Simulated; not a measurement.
# Tl6I2Si2, PBE: a self-consistent calculation at fixed positions

Program: an electronic-structure code (development build), plane waves with its own PAW datasets. The cell is a known structure type with other elements put in, then strained and with its atoms displaced. It was generated, and needn't be a real material.

## Input

Lengths are in Å, energies in eV and positions fractional. Keys for the starting density, mixing and convergence are left out.

```yaml
crystal:
  lattice:
    - [3.631062, 6.220702, -0.168852]
    - [-3.613568, 6.210602, 0.003354]
    - [-0.153248, -0.085031, 6.517663]
  atoms:
    - { symbol: Tl, position: [0.151709, 0.147006, 0.252821] }
    - { symbol: Tl, position: [0.834847, 0.328848, 0.740999] }
    - { symbol: Tl, position: [0.681209, 0.16166, 0.260888] }
    - { symbol: Tl, position: [0.844152, 0.826386, 0.761378] }
    - { symbol: Tl, position: [0.152788, 0.687858, 0.254149] }
    - { symbol: Tl, position: [0.309805, 0.839424, 0.74329] }
    - { symbol: I, position: [0.664913, 0.660799, 0.247924] }
    - { symbol: I, position: [0.321451, 0.333325, 0.748733] }
    - { symbol: Si, position: [0.996291, 0.002155, 0.994893] }
    - { symbol: Si, position: [0.011243, 0.981715, 0.507509] }
kpoints:
  mp_grid: { grid: [3, 3, 3], shift: [0.5, 0.5, 0.0] }
magnetization:
  spin_polarized: false
scf:
  occupations: { method: cold, width: 0.0527 }
  lower_state_search: "off"
hamiltonian:
  pseudopotentials: { kind: paw }
  xc: pbe
basis:
  ecutwfc: 420
```

## Result

- Free energy: -84957.6795 eV per cell, -8495.7680 eV per atom (its zero depends on the PAW datasets)
- Energy extrapolated to zero smearing: -84957.6795 eV per cell
- Valence electrons: 120
- k-points at the start of the run: 14
- Spin: not polarised

Electrons near each atom are the smooth valence density's integral over a sphere (radii in Å: Tl 1.40, I 1.40, Si 1.40). The spheres may overlap, only waves up to 11 Å⁻¹ are summed, and the values aren't ionic charges.

| Atom | Electrons |
|---|---|
| Tl 1 | 11.38 |
| Tl 2 | 11.32 |
| Tl 3 | 11.33 |
| Tl 4 | 11.34 |
| Tl 5 | 11.39 |
| Tl 6 | 11.42 |
| I 7 | 15.04 |
| I 8 | 15.04 |
| Si 9 | 3.67 |
| Si 10 | 3.78 |

Long-wave Fourier components of the smooth valence density, as its integral over the cell times exp(-iG·r), in electrons:

| h k l | d, Å | Re | Im |
|---|---|---|---|
| 0 0 1 | 6.511 | -1.46 | 0.23 |
| 1 0 0 | 6.260 | 7.65 | -0.38 |
| 0 1 0 | 6.250 | 4.52 | 1.45 |
| 1 1 0 | 6.214 | 6.32 | -1.44 |
| 1 0 -1 | 4.639 | -8.92 | -0.14 |
| 0 1 1 | 4.572 | 7.62 | -0.46 |
| 1 1 -1 | 4.555 | 6.98 | 3.20 |
| 0 1 -1 | 4.448 | -7.58 | 2.70 |
| 1 1 1 | 4.437 | -9.50 | -2.23 |
| 1 0 1 | 4.395 | 9.23 | 1.48 |
| 1 -1 0 | 3.619 | 10.8 | -2.85 |
| 2 1 0 | 3.598 | 11.1 | 0.24 |
| 1 2 0 | 3.593 | 11.0 | 0.66 |
| 0 0 2 | 3.255 | -63.3 | 0.76 |

This state isn't known to be the ground state.
